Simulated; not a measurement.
# Cu2La2S2O2, r2SCAN +U with spin-orbit coupling: a self-consistent calculation at fixed positions

Program: an electronic-structure code (development build), plane waves with its own PAW datasets. The cell is a known structure type with other elements put in, then strained and with its atoms displaced. It was generated, and needn't be a real material.

## Input

Lengths are in Å, energies in eV and positions fractional. Keys for the starting density, mixing and convergence are left out.

```yaml
crystal:
  lattice:
    - [3.957283, -0.00226, -0.002109]
    - [-0.00226, 3.959724, 0.017176]
    - [-0.004562, 0.037153, 8.579182]
  atoms:
    - { symbol: Cu, position: [0.246712, 0.745363, 0.502792], spin: 1, spin_axis: [-0.00053, 0.00433, 0.99999] }
    - { symbol: Cu, position: [0.738954, 0.247285, 0.494179], spin: 1, spin_axis: [-0.00053, 0.00433, 0.99999] }
    - { symbol: La, position: [0.247493, 0.255194, 0.142532] }
    - { symbol: La, position: [0.747687, 0.752306, 0.860045] }
    - { symbol: S, position: [0.25534, 0.242821, 0.672208] }
    - { symbol: S, position: [0.747726, 0.764284, 0.330124] }
    - { symbol: O, position: [0.252676, 0.754413, 0.998727] }
    - { symbol: O, position: [0.757167, 0.258986, 0.997068] }
kpoints:
  mp_grid: { grid: [5, 5, 2], shift: [0.5, 0.5, 0.5] }
magnetization:
  noncollinear: true
  spin_orbit: true
scf:
  occupations: { method: fermi_dirac }
hamiltonian:
  pseudopotentials: { kind: paw_fr }
  xc: r2scan
  hubbard:
    projectors: all-electron-ortho-atomic
    sites: [{ species: Cu, l: d, u_eff: 4.07 }]
basis:
  ecutwfc: 500
```

## Result

- Free energy: -28720.7568 eV per cell, -3590.0946 eV per atom (its zero depends on the PAW datasets)
- Energy extrapolated to zero smearing: -28720.7568 eV per cell
- Valence electrons: 84
- k-points at the start of the run: 50
- Spin: spinor wavefunctions, with every site's spin moment under 0.01 μB

Electrons near each atom are the smooth valence density's integral over a sphere (radii in Å: Cu 1.40, La 1.40, S 1.32, O 0.95). The spheres may overlap, only waves up to 11 Å⁻¹ are summed, and the values aren't ionic charges.

| Atom | Electrons |
|---|---|
| Cu 1 | 18.53 |
| Cu 2 | 18.54 |
| La 3 | 8.33 |
| La 4 | 8.36 |
| S 5 | 5.44 |
| S 6 | 5.46 |
| O 7 | 5.80 |
| O 8 | 5.80 |

Eigenvalues of the Hubbard occupation matrices (spin and orbital together):

- Cu 1 3d: 0.98 0.98 0.99 0.99 0.99 0.99 0.99 0.99 0.99 0.99
- Cu 2 3d: 0.98 0.98 0.98 0.98 0.99 0.99 0.99 0.99 0.99 0.99

Long-wave Fourier components of the smooth valence density, as the integral over the cell of the density times exp(-iG·r), in electrons:

| h k l | d, Å | Re | Im |
|---|---|---|---|
| 0 0 1 | 8.579 | -18.1 | -0.23 |
| 0 0 2 | 4.290 | 36.7 | 1.03 |
| 0 1 0 | 3.960 | 0.07 | 0.00 |
| 1 0 0 | 3.957 | -0.82 | -0.03 |
| 0 1 1 | 3.607 | -3.10 | 0.08 |
| 1 0 -1 | 3.595 | 2.24 | 0.20 |
| 1 0 1 | 3.592 | -0.26 | -0.06 |
| 0 1 -1 | 3.583 | 2.60 | 0.01 |
| 0 1 2 | 2.922 | -10.6 | 0.52 |
| 1 0 -2 | 2.910 | 12.9 | 0.26 |
| 1 0 2 | 2.907 | -13.8 | -0.04 |
| 0 1 -2 | 2.897 | 9.46 | -0.08 |
| 0 0 3 | 2.860 | -21.4 | -0.42 |
| 1 -1 0 | 2.801 | -25.3 | -0.39 |

This state isn't known to be the ground state.
